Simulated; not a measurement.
# NiN, PBE +U: a self-consistent calculation at fixed positions

Program: an electronic-structure code (development build), plane waves with its own PAW datasets. The cell is a known structure type with other elements put in, at an estimated volume. It was generated, and needn't be a real material.

## Input

Lengths are in Å, energies in eV and positions fractional. Keys for the starting density, mixing and convergence are left out.

```yaml
crystal:
  lattice:
    - [0.0, 2.12750104, 2.12750104]
    - [2.12750104, 0.0, 2.12750104]
    - [2.12750104, 2.12750104, 0.0]
  atoms:
    - { symbol: Ni, position: [0.0, 0.0, 0.0], spin: 3.0 }
    - { symbol: "N", position: [0.25, 0.25, 0.25] }
kpoints:
  mp_grid: { grid: [7, 7, 7], shift: [0.0, 0.0, 0.0] }
magnetization:
  spin_polarized: true
scf:
  occupations: { method: fermi_dirac }
hamiltonian:
  pseudopotentials: { kind: paw }
  xc: pbe
  hubbard:
    projectors: all-electron-ortho-atomic
    sites: [{ species: Ni, l: d, u_eff: 4.73 }]
basis:
  ecutwfc: 420
```

## Result

- Free energy: -6219.9264 eV per cell, -3109.9632 eV per atom (its zero depends on the PAW datasets)
- Energy extrapolated to zero smearing: -6219.8996 eV per cell
- Valence electrons: 23
- k-points at the start of the run: 20
- Spin: collinear, with every site's spin moment under 0.01 μB

Electrons near each atom are the smooth valence density's integral over a sphere (radii in Å: Ni 1.38, N 1.02). The spheres may overlap, only waves up to 11 Å⁻¹ are summed, and the values aren't ionic charges.

| Atom | Electrons |
|---|---|
| Ni 1 | 18.78 |
| N 2 | 4.99 |

Eigenvalues of the Hubbard occupation matrices (spin up; spin down):

- Ni 1 3d: 0.79 0.79 0.79 0.95 0.95; 0.79 0.79 0.79 0.95 0.95

Long-wave Fourier components of the smooth valence density, as its integral over the cell times exp(-iG·r), in electrons:

| h k l | d, Å | Re | Im |
|---|---|---|---|
| 0 0 1 | 2.457 | 12.2 | -2.74 |
| 0 1 0 | 2.457 | 12.2 | -2.74 |
| 1 0 0 | 2.457 | 12.2 | -2.74 |
| 1 1 1 | 2.457 | 12.2 | 2.74 |
| 0 1 1 | 2.127 | 8.78 | 0.00 |
| 1 0 1 | 2.127 | 8.78 | 0.00 |
| 1 1 0 | 2.127 | 8.78 | 0.00 |
| 1 2 1 | 1.504 | 8.89 | 0.00 |
| 2 1 1 | 1.504 | 8.89 | 0.00 |
| 0 1 -1 | 1.504 | 8.89 | 0.00 |
| 1 0 -1 | 1.504 | 8.89 | 0.00 |
| 1 1 2 | 1.504 | 8.89 | 0.00 |
| 1 -1 0 | 1.504 | 8.89 | 0.00 |
| 0 1 2 | 1.283 | 6.27 | 0.58 |

This state isn't known to be the ground state.
